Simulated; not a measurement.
# SrO6NH3, PBEsol: a self-consistent calculation at fixed positions

Program: an electronic-structure code (development build), plane waves with its own PAW datasets. The cell is a crystal's, with a point defect. It was generated, and needn't be a real material.

## Input

Lengths are in Å, energies in eV and positions fractional. Keys for the starting density, mixing and convergence are left out.

```yaml
crystal:
  lattice:
    - [3.245849, 5.868101, 0.043024]
    - [-3.374313, 5.942269, -0.034655]
    - [0.041858, 0.002604, 3.517355]
  atoms:
    - { symbol: Sr, position: [0.667693, 0.66597, 0.999908] }
    - { symbol: O, position: [0.004717, 0.190649, 0.991798] }
    - { symbol: O, position: [0.188718, 0.817409, 0.992363] }
    - { symbol: O, position: [0.808582, 0.99517, 0.993458] }
    - { symbol: "N", position: [0.998853, 0.997336, 0.003868] }
    - { symbol: O, position: [0.445647, 0.008745, 0.494346] }
    - { symbol: O, position: [0.997789, 0.552843, 0.495827] }
    - { symbol: O, position: [0.54901, 0.457748, 0.503856] }
    - { symbol: H, position: [0.305688, 0.996908, 0.506706] }
    - { symbol: H, position: [0.01421, 0.686605, 0.505086] }
    - { symbol: H, position: [0.693823, 0.307873, 0.496396] }
kpoints:
  mp_grid: { grid: [3, 3, 5], shift: [0.0, 0.5, 0.5] }
magnetization:
  spin_polarized: false
scf:
  occupations: { method: fermi_dirac }
  lower_state_search: "off"
hamiltonian:
  pseudopotentials: { kind: paw }
  xc: pbesol
total_charge: -2
basis:
  ecutwfc: 420
```

## Result

- Free energy: -7272.9576 eV per cell, -661.1780 eV per atom (its zero depends on the PAW datasets)
- Energy extrapolated to zero smearing: -7272.9569 eV per cell
- Valence electrons: 56
- k-points at the start of the run: 23
- Spin: not polarised

Electrons near each atom are the smooth valence density's integral over a sphere (radii in Å: Sr 1.40, O 0.95, N 1.02, H 0.66). The spheres may overlap, only waves up to 11 Å⁻¹ are summed, and the values aren't ionic charges.

| Atom | Electrons |
|---|---|
| Sr 1 | 8.15 |
| O 2 | 5.81 |
| O 3 | 6.05 |
| O 4 | 5.91 |
| N 5 | 6.54 |
| O 6 | 5.78 |
| O 7 | 5.80 |
| O 8 | 5.80 |
| H 9 | 1.04 |
| H 10 | 1.05 |
| H 11 | 1.06 |

Long-wave Fourier components of the smooth valence density, as its integral over the cell times exp(-iG·r), in electrons:

| h k l | d, Å | Re | Im |
|---|---|---|---|
| 1 1 0 | 5.904 | 4.45 | -6.85 |
| 0 1 0 | 5.828 | 4.95 | 6.74 |
| 1 0 0 | 5.719 | 4.92 | 6.32 |
| 0 0 1 | 3.517 | 6.56 | 0.44 |
| 1 2 0 | 3.416 | 1.99 | -1.06 |
| 2 1 0 | 3.350 | 1.86 | 1.81 |
| 1 -1 0 | 3.309 | 2.95 | -2.52 |
| 0 1 -1 | 3.038 | 12.6 | 3.96 |
| 1 0 1 | 3.025 | 12.3 | 4.32 |
| 1 1 1 | 3.024 | 12.1 | -3.42 |
| 1 1 -1 | 3.019 | 12.0 | -4.68 |
| 0 1 1 | 2.985 | 12.5 | 4.16 |
| 1 0 -1 | 2.967 | 12.2 | 3.75 |
| 2 2 0 | 2.952 | 9.72 | 3.12 |

This state isn't known to be the ground state.
